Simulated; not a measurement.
# Ag3Ca2As3, r2SCAN: a self-consistent calculation at fixed positions

Program: an electronic-structure code (development build), plane waves with its own PAW datasets. The cell is a crystal's, with a point defect. It was generated, and needn't be a real material.

## Input

Lengths are in Å, energies in eV and positions fractional. Keys for the starting density, mixing and convergence are left out.

```yaml
crystal:
  lattice:
    - [7.327349, -0.002229, -0.141722]
    - [-3.665605, 6.160558, 0.227983]
    - [-0.084002, 0.107538, 4.319708]
  atoms:
    - { symbol: Ag, position: [0.244284, 0.955183, 0.89319] }
    - { symbol: Ag, position: [0.762384, 0.746503, 0.020258] }
    - { symbol: Ag, position: [0.98092, 0.218048, 0.999795] }
    - { symbol: Ca, position: [0.562308, 0.954917, 0.509327] }
    - { symbol: Ca, position: [0.009468, 0.581974, 0.51771] }
    - { symbol: As, position: [0.368129, 0.694399, 0.986036] }
    - { symbol: As, position: [0.668663, 0.340475, 0.004126] }
    - { symbol: As, position: [0.988159, 0.941928, 0.511207] }
kpoints:
  mp_grid: { grid: [3, 3, 4], shift: [0.5, 0.0, 0.5] }
magnetization:
  spin_polarized: false
scf:
  occupations: { method: fermi_dirac }
  lower_state_search: "off"
hamiltonian:
  pseudopotentials: { kind: paw }
  xc: r2scan
basis:
  ecutwfc: 500
```

## Result

- Free energy: -41051.2991 eV per cell, -5131.4124 eV per atom (its zero depends on the PAW datasets)
- Energy extrapolated to zero smearing: -41051.2202 eV per cell
- Valence electrons: 122
- k-points at the start of the run: 18
- Spin: not polarised

Electrons near each atom are the smooth valence density's integral over a sphere (radii in Å: Ag 1.40, Ca 1.40, As 1.40). The spheres may overlap, only waves up to 11 Å⁻¹ are summed, and the values aren't ionic charges.

| Atom | Electrons |
|---|---|
| Ag 1 | 18.22 |
| Ag 2 | 18.13 |
| Ag 3 | 17.94 |
| Ca 4 | 8.54 |
| Ca 5 | 8.52 |
| As 6 | 14.19 |
| As 7 | 13.93 |
| As 8 | 14.18 |

Long-wave Fourier components of the smooth valence density, as its integral over the cell times exp(-iG·r), in electrons:

| h k l | d, Å | Re | Im |
|---|---|---|---|
| 1 0 0 | 6.296 | 17.2 | 7.52 |
| 1 -1 0 | 6.291 | 0.51 | -3.47 |
| 0 1 0 | 6.154 | 20.8 | 17.6 |
| 0 0 1 | 4.313 | 40.5 | 10.5 |
| 2 -1 0 | 3.662 | 18.5 | 17.9 |
| 1 -1 -1 | 3.659 | -5.73 | 8.65 |
| 0 1 1 | 3.619 | -10.3 | 4.19 |
| 1 1 0 | 3.580 | 14.8 | -22.0 |
| 1 -2 0 | 3.578 | 8.67 | -16.1 |
| 1 0 -1 | 3.571 | -20.4 | 2.46 |
| 1 0 1 | 3.546 | 2.35 | 4.10 |
| 1 -1 1 | 3.463 | 9.03 | -0.30 |
| 0 1 -1 | 3.451 | -5.00 | -13.1 |
| 2 0 0 | 3.148 | 0.62 | 2.62 |

This state isn't known to be the ground state.
